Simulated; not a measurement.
# HGeGaCa, PBE with spin-orbit coupling: a self-consistent calculation at fixed positions

Program: an electronic-structure code (development build), plane waves with its own PAW datasets. The cell is a known structure type with other elements put in, at an estimated volume. It was generated, and needn't be a real material.

## Input

Lengths are in Å, energies in eV and positions fractional. Keys for the starting density, mixing and convergence are left out.

```yaml
crystal:
  lattice:
    - [2.091723, 3.622967, 0.0]
    - [-2.091723, 3.622967, 0.0]
    - [0.0, 0.0, 4.739338]
  atoms:
    - { symbol: H, position: [0.6667, 0.6666, 0.964] }
    - { symbol: Ge, position: [0.3333, 0.3334, 0.4465] }
    - { symbol: Ga, position: [0.6667, 0.6666, 0.6164] }
    - { symbol: Ca, position: [0.0, 0.0, 0.0] }
kpoints:
  mp_grid: { grid: [5, 5, 4], shift: [0.0, 0.0, 0.0] }
magnetization:
  noncollinear: true
  spin_orbit: true
scf:
  occupations: { method: fermi_dirac }
hamiltonian:
  pseudopotentials: { kind: paw_fr }
  xc: pbe
basis:
  ecutwfc: 420
```

## Result

- Free energy: -9912.5393 eV per cell, -2478.1348 eV per atom (its zero depends on the PAW datasets)
- Energy extrapolated to zero smearing: -9912.5369 eV per cell
- Valence electrons: 38
- k-points at the start of the run: 33
- Spin: spinor wavefunctions, with every site's spin moment under 0.01 μB

Electrons near each atom are the smooth valence density's integral over a sphere (radii in Å: H 0.66, Ge 1.40, Ga 1.40, Ca 1.40). The spheres may overlap, only waves up to 11 Å⁻¹ are summed, and the values aren't ionic charges.

| Atom | Electrons |
|---|---|
| H 1 | 0.69 |
| Ge 2 | 13.00 |
| Ga 3 | 12.30 |
| Ca 4 | 8.42 |

Long-wave Fourier components of the smooth valence density, as its integral over the cell times exp(-iG·r), in electrons:

| h k l | d, Å | Re | Im |
|---|---|---|---|
| 0 0 1 | 4.739 | -11.0 | 3.63 |
| 0 1 0 | 3.623 | -4.36 | 0.01 |
| 1 1 0 | 3.623 | -4.35 | -0.01 |
| 1 0 0 | 3.623 | -4.35 | 0.01 |
| 0 1 1 | 2.878 | 4.83 | 1.11 |
| 0 1 -1 | 2.878 | 20.8 | 4.03 |
| 1 1 1 | 2.878 | 20.8 | -4.03 |
| 1 1 -1 | 2.878 | 4.81 | -1.11 |
| 1 0 1 | 2.878 | 4.81 | 1.11 |
| 1 0 -1 | 2.878 | 20.8 | 4.03 |
| 0 0 2 | 2.370 | 12.3 | -2.43 |
| 1 2 0 | 2.092 | 19.0 | 0.00 |
| 1 -1 0 | 2.092 | 19.0 | 0.00 |
| 2 1 0 | 2.092 | 19.0 | 0.00 |

This state isn't known to be the ground state.
